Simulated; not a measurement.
# Y2Si4Co2, r2SCAN: a self-consistent calculation at fixed positions

Program: an electronic-structure code (development build), plane waves with its own PAW datasets. The cell is a known structure type with other elements put in, then strained and with its atoms displaced. It was generated, and needn't be a real material.

## Input

Lengths are in Å, energies in eV and positions fractional. Keys for the starting density, mixing and convergence are left out.

```yaml
crystal:
  lattice:
    - [3.943984, -0.024643, -0.017563]
    - [2.022294, -8.035483, 0.045746]
    - [0.017393, 0.026455, -3.885864]
  atoms:
    - { symbol: "Y", position: [0.078571, 0.797946, 0.749498] }
    - { symbol: "Y", position: [0.868867, 0.217209, 0.242413] }
    - { symbol: Si, position: [0.249997, 0.495607, 0.254861] }
    - { symbol: Si, position: [0.740398, 0.530203, 0.748264] }
    - { symbol: Si, position: [0.413263, 0.076449, 0.741325] }
    - { symbol: Si, position: [0.569475, 0.908301, 0.233011] }
    - { symbol: Co, position: [0.669107, 0.636894, 0.257324] }
    - { symbol: Co, position: [0.333775, 0.354217, 0.734147] }
kpoints:
  mp_grid: { grid: [5, 3, 5], shift: [0.5, 0.0, 0.5] }
magnetization:
  spin_polarized: false
scf:
  occupations: { method: fermi_dirac }
  lower_state_search: "off"
hamiltonian:
  pseudopotentials: { kind: paw }
  xc: r2scan
basis:
  ecutwfc: 500
```

## Result

- Free energy: -20544.1390 eV per cell, -2568.0174 eV per atom (its zero depends on the PAW datasets)
- Energy extrapolated to zero smearing: -20544.0801 eV per cell
- Valence electrons: 72
- k-points at the start of the run: 38
- Spin: not polarised

Electrons near each atom are the smooth valence density's integral over a sphere (radii in Å: Y 1.40, Si 1.40, Co 1.39). The spheres may overlap, only waves up to 11 Å⁻¹ are summed, and the values aren't ionic charges.

| Atom | Electrons |
|---|---|
| Y 1 | 9.06 |
| Y 2 | 8.95 |
| Si 3 | 3.93 |
| Si 4 | 4.05 |
| Si 5 | 3.73 |
| Si 6 | 3.78 |
| Co 7 | 17.73 |
| Co 8 | 17.35 |

Long-wave Fourier components of the smooth valence density, as its integral over the cell times exp(-iG·r), in electrons:

| h k l | d, Å | Re | Im |
|---|---|---|---|
| 0 1 0 | 8.022 | -16.5 | 0.04 |
| 0 2 0 | 4.011 | -12.3 | 0.41 |
| 0 0 1 | 3.885 | -1.75 | -0.04 |
| 1 1 0 | 3.841 | -3.67 | 0.70 |
| 1 0 0 | 3.818 | -6.87 | 1.71 |
| 0 1 -1 | 3.516 | -9.00 | -0.92 |
| 0 1 1 | 3.478 | 11.9 | 1.77 |
| 1 2 0 | 3.193 | 18.9 | 0.49 |
| 1 -1 0 | 3.155 | 20.5 | -1.89 |
| 0 2 -1 | 2.810 | 26.8 | 0.22 |
| 0 2 1 | 2.772 | -26.2 | -1.39 |
| 1 0 1 | 2.740 | 26.7 | 1.59 |
| 1 1 1 | 2.739 | -25.7 | -1.92 |
| 1 1 -1 | 2.724 | 27.2 | 0.43 |

This state isn't known to be the ground state.
